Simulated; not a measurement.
# SnF2N2H4, r2SCAN: a self-consistent calculation at fixed positions

Program: an electronic-structure code (development build), plane waves with its own PAW datasets. The cell is a crystal's, with a point defect. It was generated, and needn't be a real material.

## Input

Lengths are in Å, energies in eV and positions fractional. Keys for the starting density, mixing and convergence are left out.

```yaml
crystal:
  lattice:
    - [-0.047294, 3.18268, -0.039285]
    - [5.321612, -1.669173, 0.045564]
    - [1.32923, 0.038805, -4.810834]
  atoms:
    - { symbol: Sn, position: [0.026757, 0.012393, 0.982262] }
    - { symbol: F, position: [0.857286, 0.740155, 0.75552] }
    - { symbol: F, position: [0.125898, 0.225689, 0.244493] }
    - { symbol: "N", position: [0.571402, 0.225222, 0.755166] }
    - { symbol: H, position: [0.388894, 0.786929, 0.250778] }
    - { symbol: H, position: [0.62437, 0.234684, 0.575424] }
    - { symbol: "N", position: [0.406106, 0.76021, 0.444593] }
    - { symbol: H, position: [0.706, 0.388827, 0.791041] }
    - { symbol: H, position: [0.29898, 0.593569, 0.237303] }
kpoints:
  mp_grid: { grid: [6, 4, 4], shift: [0.5, 0.5, 0.0] }
magnetization:
  spin_polarized: false
scf:
  occupations: { method: gaussian, width: 0.0929 }
  lower_state_search: "off"
hamiltonian:
  pseudopotentials: { kind: paw }
  xc: r2scan
total_charge: -1
basis:
  ecutwfc: 500
```

## Result

- Free energy: -8479.2920 eV per cell, -942.1436 eV per atom (its zero depends on the PAW datasets)
- Energy extrapolated to zero smearing: -8479.2887 eV per cell
- Valence electrons: 43
- k-points at the start of the run: 48
- Spin: not polarised

Electrons near each atom are the smooth valence density's integral over a sphere (radii in Å: Sn 1.40, F 0.96, N 1.02, H 0.66). The spheres may overlap, only waves up to 11 Å⁻¹ are summed, and the values aren't ionic charges.

| Atom | Electrons |
|---|---|
| Sn 1 | 12.88 |
| F 2 | 6.76 |
| F 3 | 6.80 |
| N 4 | 5.72 |
| H 5 | 1.23 |
| H 6 | 1.22 |
| N 7 | 4.92 |
| H 8 | 1.12 |
| H 9 | 0.59 |

Long-wave Fourier components of the smooth valence density, as its integral over the cell times exp(-iG·r), in electrons:

| h k l | d, Å | Re | Im |
|---|---|---|---|
| 0 1 0 | 5.111 | 11.6 | -0.56 |
| 0 0 1 | 4.816 | 6.74 | 3.49 |
| 0 1 1 | 4.079 | 4.76 | -4.02 |
| 0 1 -1 | 3.121 | 12.6 | -3.69 |
| 1 -1 0 | 3.068 | 11.4 | -1.35 |
| 1 0 0 | 3.008 | 8.10 | -1.32 |
| 1 0 1 | 2.674 | -1.00 | -1.09 |
| 1 -1 -1 | 2.655 | -1.96 | -2.24 |
| 0 2 0 | 2.556 | -9.35 | -3.58 |
| 0 2 1 | 2.551 | 9.38 | -2.56 |
| 1 -1 1 | 2.525 | 19.9 | -3.22 |
| 1 0 -1 | 2.443 | 19.3 | 1.55 |
| 0 1 2 | 2.439 | 3.96 | 5.17 |
| 0 0 2 | 2.408 | -5.06 | 3.24 |

This state isn't known to be the ground state.
